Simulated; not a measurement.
# Hf2, a composed functional: a self-consistent calculation at fixed positions

Program: an electronic-structure code (development build), plane waves with its own PAW datasets. The system is an isolated atom, molecule or cluster in a periodic box.

## Input

Lengths are in Å, energies in eV and positions fractional. Keys for the starting density, mixing and convergence are left out.

```yaml
crystal:
  lattice:
    - [9.132478, 0.0, 0.0]
    - [0.0, 12.805725, 0.0]
    - [0.0, 0.0, 11.733754]
  atoms:
    - { symbol: Hf, position: [0.094045, 0.725561, 0.501968] }
    - { symbol: Hf, position: [0.002789, 0.422136, 0.272339] }
kpoints:
  mp_grid: { grid: [1, 1, 1], shift: [0.0, 0.0, 0.0] }
magnetization:
  spin_polarized: false
scf:
  occupations: { method: fermi_dirac, width: 0.0259 }
  lower_state_search: "off"
hamiltonian:
  pseudopotentials: { kind: paw }
  xc: { exchange: rpbe, correlation: lyp }
basis:
  ecutwfc: 420
```

## Result

- Free energy: -31433.3145 eV per cell, -15716.6572 eV per atom (its zero depends on the PAW datasets)
- Energy extrapolated to zero smearing: -31433.2793 eV per cell
- Valence electrons: 52
- k-points at the start of the run: 1
- Spin: not polarised

Electrons near each atom are the smooth valence density's integral over a sphere (radii in Å: Hf 1.40). The spheres may overlap, only waves up to 11 Å⁻¹ are summed, and the values aren't ionic charges.

| Atom | Electrons |
|---|---|
| Hf 1 | 23.63 |
| Hf 2 | 23.63 |

Long-wave Fourier components of the smooth valence density, as its integral over the cell times exp(-iG·r), in electrons:

| h k l | d, Å | Re | Im |
|---|---|---|---|
| 0 1 0 | 12.806 | -26.2 | 13.1 |
| 0 0 1 | 11.734 | -28.6 | -24.5 |
| 1 0 0 | 9.133 | 44.8 | -14.1 |
| 0 1 1 | 8.651 | -4.83 | -1.21 |
| 0 1 -1 | 8.651 | 18.4 | -43.7 |
| 1 1 0 | 7.435 | -11.2 | 10.8 |
| 1 -1 0 | 7.435 | -37.0 | -5.97 |
| 1 0 1 | 7.207 | -23.3 | -9.98 |
| 1 0 -1 | 7.207 | -22.8 | 36.5 |
| 0 2 0 | 6.403 | -9.12 | 12.2 |
| 1 1 1 | 6.281 | -17.5 | 1.04 |
| 1 1 -1 | 6.281 | 3.75 | -40.0 |
| 1 -1 1 | 6.281 | 29.8 | 35.2 |
| 1 -1 -1 | 6.281 | 7.24 | -4.43 |

This state isn't known to be the ground state.
